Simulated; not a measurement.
# Ca4Au4Pb2, PBE: a self-consistent calculation at fixed positions

Program: an electronic-structure code (development build), plane waves with its own PAW datasets. The cell matches entry 8100914 of the Crystallography Open Database, at 1.029 times its volume per atom.

## Input

Lengths are in Å, energies in eV and positions fractional. Keys for the starting density, mixing and convergence are left out.

```yaml
crystal:
  lattice:
    - [8.114508, 0.0, 0.0]
    - [0.0, 8.114508, 0.0]
    - [0.0, 0.0, 3.861811]
  atoms:
    - { symbol: Ca, position: [0.1733, 0.6733, 0.5] }
    - { symbol: Ca, position: [0.3267, 0.1733, 0.5] }
    - { symbol: Ca, position: [0.8267, 0.3267, 0.5] }
    - { symbol: Ca, position: [0.6733, 0.8267, 0.5] }
    - { symbol: Au, position: [0.62284, 0.12284, 0.0] }
    - { symbol: Au, position: [0.87716, 0.62284, 0.0] }
    - { symbol: Au, position: [0.37716, 0.87716, 0.0] }
    - { symbol: Au, position: [0.12284, 0.37716, 0.0] }
    - { symbol: Pb, position: [0.0, 0.0, 0.0] }
    - { symbol: Pb, position: [0.5, 0.5, 0.0] }
kpoints:
  mp_grid: { grid: [3, 3, 5], shift: [0.5, 0.5, 0.5] }
magnetization:
  spin_polarized: false
scf:
  occupations: { method: cold, width: 0.0476 }
  lower_state_search: "off"
hamiltonian:
  pseudopotentials: { kind: paw }
  xc: pbe
basis:
  ecutwfc: 420
```

## Result

- Free energy: -83684.8969 eV per cell, -8368.4897 eV per atom (its zero depends on the PAW datasets)
- Energy extrapolated to zero smearing: -83684.8963 eV per cell
- Valence electrons: 144
- k-points at the start of the run: 9
- Spin: not polarised

Electrons near each atom are the smooth valence density's integral over a sphere (radii in Å: Ca 1.40, Au 1.40, Pb 1.40). The spheres may overlap, only waves up to 11 Å⁻¹ are summed, and the values aren't ionic charges.

| Atom | Electrons |
|---|---|
| Ca 1 | 8.44 |
| Ca 2 | 8.44 |
| Ca 3 | 8.44 |
| Ca 4 | 8.44 |
| Au 5 | 17.86 |
| Au 6 | 17.86 |
| Au 7 | 17.86 |
| Au 8 | 17.86 |
| Pb 9 | 12.00 |
| Pb 10 | 12.00 |

Long-wave Fourier components of the smooth valence density, as its integral over the cell times exp(-iG·r), in electrons:

| h k l | d, Å | Re | Im |
|---|---|---|---|
| 1 1 0 | 5.738 | -17.9 | 0.00 |
| 1 -1 0 | 5.738 | -17.9 | 0.00 |
| 0 2 0 | 4.057 | 5.18 | 0.00 |
| 2 0 0 | 4.057 | 5.18 | 0.00 |
| 0 0 1 | 3.862 | 48.2 | 0.00 |
| 1 2 0 | 3.629 | 19.0 | 0.00 |
| 1 -2 0 | 3.629 | -19.0 | 0.00 |
| 2 1 0 | 3.629 | -19.0 | 0.00 |
| 2 -1 0 | 3.629 | 19.0 | 0.00 |
| 1 1 1 | 3.204 | -4.43 | 0.00 |
| 1 1 -1 | 3.204 | -4.43 | 0.00 |
| 1 -1 1 | 3.204 | -4.43 | 0.00 |
| 1 -1 -1 | 3.204 | -4.43 | 0.00 |
| 2 2 0 | 2.869 | 21.3 | 0.00 |

This state isn't known to be the ground state.
